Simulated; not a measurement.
# Ni4Ge2O8, a composed functional: a self-consistent calculation at fixed positions

Program: an electronic-structure code (development build), plane waves with its own PAW datasets. The cell is a known structure type with other elements put in, at an estimated volume. It was generated, and needn't be a real material.

## Input

Lengths are in Å, energies in eV and positions fractional. Keys for the starting density, mixing and convergence are left out.

```yaml
crystal:
  lattice:
    - [5.16924652, 0.0, 0.0]
    - [0.0, 9.11052663, 0.0]
    - [0.0, 0.0, 2.90193014]
  atoms:
    - { symbol: Ni, position: [0.0622, 0.3222, 0.5] }
    - { symbol: Ni, position: [0.9378, 0.6778, 0.5] }
    - { symbol: Ni, position: [0.5622, 0.1778, 0.5] }
    - { symbol: Ni, position: [0.4378, 0.8222, 0.5] }
    - { symbol: Ge, position: [0.0, 0.0, 0.0] }
    - { symbol: Ge, position: [0.5, 0.5, 0.0] }
    - { symbol: O, position: [0.2295, 0.0433, 0.5] }
    - { symbol: O, position: [0.7705, 0.9567, 0.5] }
    - { symbol: O, position: [0.7295, 0.4567, 0.5] }
    - { symbol: O, position: [0.2705, 0.5433, 0.5] }
    - { symbol: O, position: [0.3722, 0.3141, 0.0] }
    - { symbol: O, position: [0.6278, 0.6859, 0.0] }
    - { symbol: O, position: [0.8722, 0.1859, 0.0] }
    - { symbol: O, position: [0.1278, 0.8141, 0.0] }
kpoints:
  mp_grid: { grid: [4, 2, 6], shift: [0.5, 0.5, 0.0] }
magnetization:
  spin_polarized: false
scf:
  occupations: { method: fermi_dirac }
  lower_state_search: "off"
hamiltonian:
  pseudopotentials: { kind: paw }
  xc:
    exchange: { pbe: { weight: 1.0, kappa: 0.864, mu: 0.2264 } }
    correlation: lda
basis:
  ecutwfc: 420
```

## Result

- Free energy: -36763.0448 eV per cell, -2625.9318 eV per atom (its zero depends on the PAW datasets)
- Energy extrapolated to zero smearing: -36762.7530 eV per cell
- Valence electrons: 148
- k-points at the start of the run: 8
- Spin: not polarised

Electrons near each atom are the smooth valence density's integral over a sphere (radii in Å: Ni 1.38, Ge 1.40, O 0.95). The spheres may overlap, only waves up to 11 Å⁻¹ are summed, and the values aren't ionic charges.

| Atom | Electrons |
|---|---|
| Ni 1 | 17.38 |
| Ni 2 | 17.38 |
| Ni 3 | 17.38 |
| Ni 4 | 17.38 |
| Ge 5 | 14.74 |
| Ge 6 | 14.74 |
| O 7 | 5.77 |
| O 8 | 5.77 |
| O 9 | 5.77 |
| O 10 | 5.77 |
| O 11 | 5.73 |
| O 12 | 5.73 |
| O 13 | 5.73 |
| O 14 | 5.73 |

Long-wave Fourier components of the smooth valence density, as its integral over the cell times exp(-iG·r), in electrons:

| h k l | d, Å | Re | Im |
|---|---|---|---|
| 0 2 0 | 4.555 | -12.2 | 0.00 |
| 1 1 0 | 4.496 | 5.83 | 0.00 |
| 1 -1 0 | 4.496 | 5.83 | 0.00 |
| 1 2 0 | 3.418 | 17.2 | 0.00 |
| 1 -2 0 | 3.418 | -17.2 | 0.00 |
| 0 0 1 | 2.902 | -34.7 | 0.00 |
| 1 3 0 | 2.618 | 54.3 | 0.00 |
| 1 -3 0 | 2.618 | 54.3 | 0.00 |
| 2 0 0 | 2.585 | 37.0 | 0.00 |
| 2 1 0 | 2.486 | -18.0 | 0.00 |
| 2 -1 0 | 2.486 | 18.0 | 0.00 |
| 0 2 1 | 2.447 | 23.0 | 0.00 |
| 0 2 -1 | 2.447 | 23.0 | 0.00 |
| 1 1 1 | 2.438 | 38.8 | 0.00 |

This state isn't known to be the ground state.
